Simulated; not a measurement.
# K2GaCl6, r2SCAN: a self-consistent calculation at fixed positions

Program: an electronic-structure code (development build), plane waves with its own PAW datasets. The cell is a known structure type with other elements put in, at an estimated volume. It was generated, and needn't be a real material.

## Input

Lengths are in Å, energies in eV and positions fractional. Keys for the starting density, mixing and convergence are left out.

```yaml
crystal:
  lattice:
    - [0.0, 4.853472, 4.853472]
    - [4.853472, 0.0, 4.853472]
    - [4.853472, 4.853472, 0.0]
  atoms:
    - { symbol: K, position: [0.25, 0.25, 0.25] }
    - { symbol: K, position: [0.75, 0.75, 0.75] }
    - { symbol: Ga, position: [0.0, 0.0, 0.0] }
    - { symbol: Cl, position: [0.757, 0.243, 0.243] }
    - { symbol: Cl, position: [0.243, 0.757, 0.243] }
    - { symbol: Cl, position: [0.243, 0.757, 0.757] }
    - { symbol: Cl, position: [0.757, 0.243, 0.757] }
    - { symbol: Cl, position: [0.243, 0.243, 0.757] }
    - { symbol: Cl, position: [0.757, 0.757, 0.243] }
kpoints:
  mp_grid: { grid: [3, 3, 3], shift: [0.0, 0.0, 0.0] }
magnetization:
  spin_polarized: false
scf:
  occupations: { method: cold, width: 0.2201 }
  lower_state_search: "off"
hamiltonian:
  pseudopotentials: { kind: paw }
  xc: r2scan
basis:
  ecutwfc: 500
```

## Result

- Free energy: -13390.1670 eV per cell, -1487.7963 eV per atom (its zero depends on the PAW datasets)
- Energy extrapolated to zero smearing: -13390.1930 eV per cell
- Valence electrons: 73
- k-points at the start of the run: 4
- Spin: not polarised

Electrons near each atom are the smooth valence density's integral over a sphere (radii in Å: K 1.40, Ga 1.40, Cl 1.28). The spheres may overlap, only waves up to 11 Å⁻¹ are summed, and the values aren't ionic charges.

| Atom | Electrons |
|---|---|
| K 1 | 7.80 |
| K 2 | 7.80 |
| Ga 3 | 12.13 |
| Cl 4 | 6.19 |
| Cl 5 | 6.19 |
| Cl 6 | 6.19 |
| Cl 7 | 6.19 |
| Cl 8 | 6.19 |
| Cl 9 | 6.19 |

Long-wave Fourier components of the smooth valence density, as its integral over the cell times exp(-iG·r), in electrons:

| h k l | d, Å | Re | Im |
|---|---|---|---|
| 0 0 1 | 5.604 | 12.8 | 0.00 |
| 0 1 0 | 5.604 | 12.8 | 0.00 |
| 1 0 0 | 5.604 | 12.8 | 0.00 |
| 1 1 1 | 5.604 | 12.8 | 0.00 |
| 0 1 1 | 4.854 | 8.06 | 0.00 |
| 1 0 1 | 4.854 | 8.06 | 0.00 |
| 1 1 0 | 4.854 | 8.06 | 0.00 |
| 0 1 -1 | 3.432 | 12.5 | 0.00 |
| 1 0 -1 | 3.432 | 12.5 | 0.00 |
| 1 1 2 | 3.432 | 12.5 | 0.00 |
| 1 2 1 | 3.432 | 12.5 | 0.00 |
| 1 -1 0 | 3.432 | 12.5 | 0.00 |
| 2 1 1 | 3.432 | 12.5 | 0.00 |
| 0 1 2 | 2.927 | 8.54 | 0.00 |

This state isn't known to be the ground state.
